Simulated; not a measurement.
# Er2Te6, a composed functional: a self-consistent calculation at fixed positions

Program: an electronic-structure code (development build), plane waves with its own PAW datasets. The cell is a crystal's, with a point defect. It was generated, and needn't be a real material.

## Input

Lengths are in Å, energies in eV and positions fractional. Keys for the starting density, mixing and convergence are left out.

```yaml
crystal:
  lattice:
    - [4.267366, -0.042316, 0.000424]
    - [2.25871, -12.815302, -0.056194]
    - [-0.000425, -0.019098, -4.233826]
  atoms:
    - { symbol: Er, position: [0.331958, 0.341216, 0.241444] }
    - { symbol: Te, position: [0.697572, 0.651305, 0.771611] }
    - { symbol: Te, position: [0.181397, 0.592082, 0.267926] }
    - { symbol: Er, position: [0.803798, 0.412191, 0.748332] }
    - { symbol: Te, position: [0.922179, 0.149249, 0.239954] }
    - { symbol: Te, position: [0.069718, 0.859122, 0.708115] }
    - { symbol: Te, position: [0.405441, 0.136348, 0.776101] }
    - { symbol: Te, position: [0.564827, 0.856745, 0.24233] }
kpoints:
  mp_grid: { grid: [4, 2, 4], shift: [0.5, 0.5, 0.0] }
magnetization:
  spin_polarized: false
scf:
  occupations: { method: methfessel_paxton, width: 0.0182 }
hamiltonian:
  pseudopotentials: { kind: paw }
  xc: { exchange: r2scan, correlation: pbesol }
basis:
  ecutwfc: 500
```

## Result

- Free energy: -66241.1361 eV per cell, -8280.1420 eV per atom (its zero depends on the PAW datasets)
- Energy extrapolated to zero smearing: -66241.1359 eV per cell
- Valence electrons: 140
- k-points at the start of the run: 16
- Spin: not polarised

Electrons near each atom are the smooth valence density's integral over a sphere (radii in Å: Er 1.40, Te 1.40). The spheres may overlap, only waves up to 11 Å⁻¹ are summed, and the values aren't ionic charges.

| Atom | Electrons |
|---|---|
| Er 1 | 20.08 |
| Te 2 | 14.08 |
| Te 3 | 14.05 |
| Er 4 | 20.04 |
| Te 5 | 14.11 |
| Te 6 | 14.06 |
| Te 7 | 14.08 |
| Te 8 | 14.06 |

Long-wave Fourier components of the smooth valence density, as its integral over the cell times exp(-iG·r), in electrons:

| h k l | d, Å | Re | Im |
|---|---|---|---|
| 0 1 0 | 12.792 | -13.0 | -8.14 |
| 0 2 0 | 6.396 | -10.2 | 9.65 |
| 0 3 0 | 4.264 | -10.5 | -4.44 |
| 0 0 1 | 4.234 | 1.20 | -0.58 |
| 1 1 0 | 4.222 | -10.1 | -1.96 |
| 1 0 0 | 4.195 | -1.22 | 0.25 |
| 0 1 1 | 4.030 | -8.78 | -5.77 |
| 0 1 -1 | 4.009 | 8.65 | -2.30 |
| 1 2 0 | 3.846 | 6.73 | 1.04 |
| 1 -1 0 | 3.786 | 5.07 | -6.79 |
| 0 2 1 | 3.545 | -0.23 | 4.01 |
| 0 2 -1 | 3.516 | -2.53 | -12.3 |
| 1 3 0 | 3.309 | 6.96 | -2.79 |
| 1 -2 0 | 3.246 | 7.77 | 7.98 |

This state isn't known to be the ground state.
